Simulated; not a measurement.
# KIr4O8, a composed functional: a self-consistent calculation at fixed positions

Program: an electronic-structure code (development build), plane waves with its own PAW datasets. The cell is strained, with displaced atoms. It was generated, and needn't be a real material.

## Input

Lengths are in Å, energies in eV and positions fractional. Keys for the starting density, mixing and convergence are left out.

```yaml
crystal:
  lattice:
    - [0.0157, 0.044627, 3.149367]
    - [5.201794, -5.058669, 1.528536]
    - [5.034483, 4.907057, -1.478443]
  atoms:
    - { symbol: K, position: [0.473989, 0.012383, 0.99732] }
    - { symbol: Ir, position: [0.165145, 0.203486, 0.527587] }
    - { symbol: Ir, position: [0.314207, 0.47432, 0.205176] }
    - { symbol: Ir, position: [0.879272, 0.807633, 0.480279] }
    - { symbol: Ir, position: [0.682735, 0.527848, 0.848204] }
    - { symbol: O, position: [0.540299, 0.287624, 0.395195] }
    - { symbol: O, position: [0.796809, 0.611724, 0.29201] }
    - { symbol: O, position: [0.468843, 0.700513, 0.606543] }
    - { symbol: O, position: [0.19344, 0.360351, 0.72129] }
    - { symbol: O, position: [0.81675, 0.059915, 0.63521] }
    - { symbol: O, position: [0.861123, 0.351843, 0.054862] }
    - { symbol: O, position: [0.159004, 0.93544, 0.352848] }
    - { symbol: O, position: [0.184264, 0.645925, 0.930235] }
kpoints:
  mp_grid: { grid: [6, 3, 3], shift: [0.0, 0.5, 0.0] }
magnetization:
  spin_polarized: false
scf:
  occupations: { method: cold, width: 0.0157 }
  lower_state_search: "off"
hamiltonian:
  pseudopotentials: { kind: paw }
  xc: { exchange: rpw86, correlation: pbe }
basis:
  ecutwfc: 420
```

## Result

- Free energy: -54177.1383 eV per cell, -4167.4722 eV per atom (its zero depends on the PAW datasets)
- Energy extrapolated to zero smearing: -54177.1379 eV per cell
- Valence electrons: 125
- k-points at the start of the run: 28
- Spin: not polarised

Electrons near each atom are the smooth valence density's integral over a sphere (radii in Å: K 1.40, Ir 1.40, O 0.95). The spheres may overlap, only waves up to 11 Å⁻¹ are summed, and the values aren't ionic charges.

| Atom | Electrons |
|---|---|
| K 1 | 7.81 |
| Ir 2 | 16.85 |
| Ir 3 | 16.50 |
| Ir 4 | 16.68 |
| Ir 5 | 16.61 |
| O 6 | 5.90 |
| O 7 | 5.80 |
| O 8 | 5.77 |
| O 9 | 5.78 |
| O 10 | 5.73 |
| O 11 | 5.77 |
| O 12 | 5.78 |
| O 13 | 5.82 |

Long-wave Fourier components of the smooth valence density, as its integral over the cell times exp(-iG·r), in electrons:

| h k l | d, Å | Re | Im |
|---|---|---|---|
| 0 1 0 | 7.264 | -19.8 | -1.44 |
| 0 0 1 | 7.048 | -17.3 | -0.93 |
| 0 1 1 | 5.116 | -20.9 | 2.20 |
| 0 1 -1 | 5.002 | -22.3 | -1.86 |
| 0 2 0 | 3.632 | 5.08 | -0.37 |
| 0 0 2 | 3.524 | 12.3 | 4.85 |
| 0 2 1 | 3.259 | 40.3 | -5.69 |
| 0 2 -1 | 3.199 | 18.8 | 1.31 |
| 0 1 2 | 3.199 | 12.0 | -4.74 |
| 0 1 -2 | 3.143 | 33.6 | 5.26 |
| 1 0 0 | 3.028 | 2.32 | -2.62 |
| 1 1 0 | 3.018 | -4.35 | 0.68 |
| 1 0 -1 | 3.000 | -4.99 | 2.28 |
| 1 1 -1 | 2.979 | -8.44 | -4.42 |

This state isn't known to be the ground state.
